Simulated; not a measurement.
# K2OsBr6, a composed functional: a self-consistent calculation at fixed positions

Program: an electronic-structure code (development build), plane waves with its own PAW datasets. The cell is strained, with displaced atoms. It was generated, and needn't be a real material.

## Input

Lengths are in Å, energies in eV and positions fractional. Keys for the starting density, mixing and convergence are left out.

```yaml
crystal:
  lattice:
    - [0.203165, 5.163348, 5.085194]
    - [5.057535, 0.149664, 5.138695]
    - [5.058745, 5.218059, 0.148454]
  atoms:
    - { symbol: K, position: [0.256593, 0.221466, 0.243924] }
    - { symbol: K, position: [0.770972, 0.687648, 0.789094] }
    - { symbol: Os, position: [0.998658, 0.980588, 0.046131] }
    - { symbol: Br, position: [0.739374, 0.262966, 0.235009] }
    - { symbol: Br, position: [0.28413, 0.769096, 0.244708] }
    - { symbol: Br, position: [0.280078, 0.687666, 0.761407] }
    - { symbol: Br, position: [0.751409, 0.215761, 0.771555] }
    - { symbol: Br, position: [0.218607, 0.249118, 0.762438] }
    - { symbol: Br, position: [0.776509, 0.753917, 0.264853] }
kpoints:
  mp_grid: { grid: [3, 3, 3], shift: [0.5, 0.0, 0.0] }
magnetization:
  spin_polarized: false
scf:
  occupations: { method: fermi_dirac }
  lower_state_search: "off"
hamiltonian:
  pseudopotentials: { kind: paw }
  xc: { exchange: r2scan, correlation: pbe }
basis:
  ecutwfc: 500
```

## Result

- Free energy: -31243.4565 eV per cell, -3471.4952 eV per atom (its zero depends on the PAW datasets)
- Energy extrapolated to zero smearing: -31243.3153 eV per cell
- Valence electrons: 76
- k-points at the start of the run: 14
- Spin: not polarised

Electrons near each atom are the smooth valence density's integral over a sphere (radii in Å: K 1.40, Os 1.40, Br 1.40). The spheres may overlap, only waves up to 11 Å⁻¹ are summed, and the values aren't ionic charges.

| Atom | Electrons |
|---|---|
| K 1 | 7.81 |
| K 2 | 7.83 |
| Os 3 | 14.81 |
| Br 4 | 6.25 |
| Br 5 | 6.16 |
| Br 6 | 6.08 |
| Br 7 | 6.11 |
| Br 8 | 6.19 |
| Br 9 | 6.31 |

Long-wave Fourier components of the smooth valence density, as its integral over the cell times exp(-iG·r), in electrons:

| h k l | d, Å | Re | Im |
|---|---|---|---|
| 1 1 1 | 6.008 | 12.1 | -2.17 |
| 0 1 0 | 5.777 | 11.3 | 0.83 |
| 0 0 1 | 5.775 | 16.7 | -3.86 |
| 1 0 0 | 5.690 | 13.5 | 0.20 |
| 1 0 1 | 5.112 | 8.77 | -0.49 |
| 1 1 0 | 5.034 | 9.07 | -0.81 |
| 0 1 1 | 4.951 | 9.13 | -7.32 |
| 1 1 2 | 3.630 | 13.0 | -5.58 |
| 2 1 1 | 3.619 | 15.3 | 0.96 |
| 1 2 1 | 3.602 | 13.8 | 2.20 |
| 0 1 -1 | 3.556 | 12.1 | 8.19 |
| 1 -1 0 | 3.487 | 13.8 | -2.42 |
| 1 0 -1 | 3.461 | 13.7 | 2.61 |
| 2 1 2 | 3.131 | 16.0 | -4.92 |

This state isn't known to be the ground state.
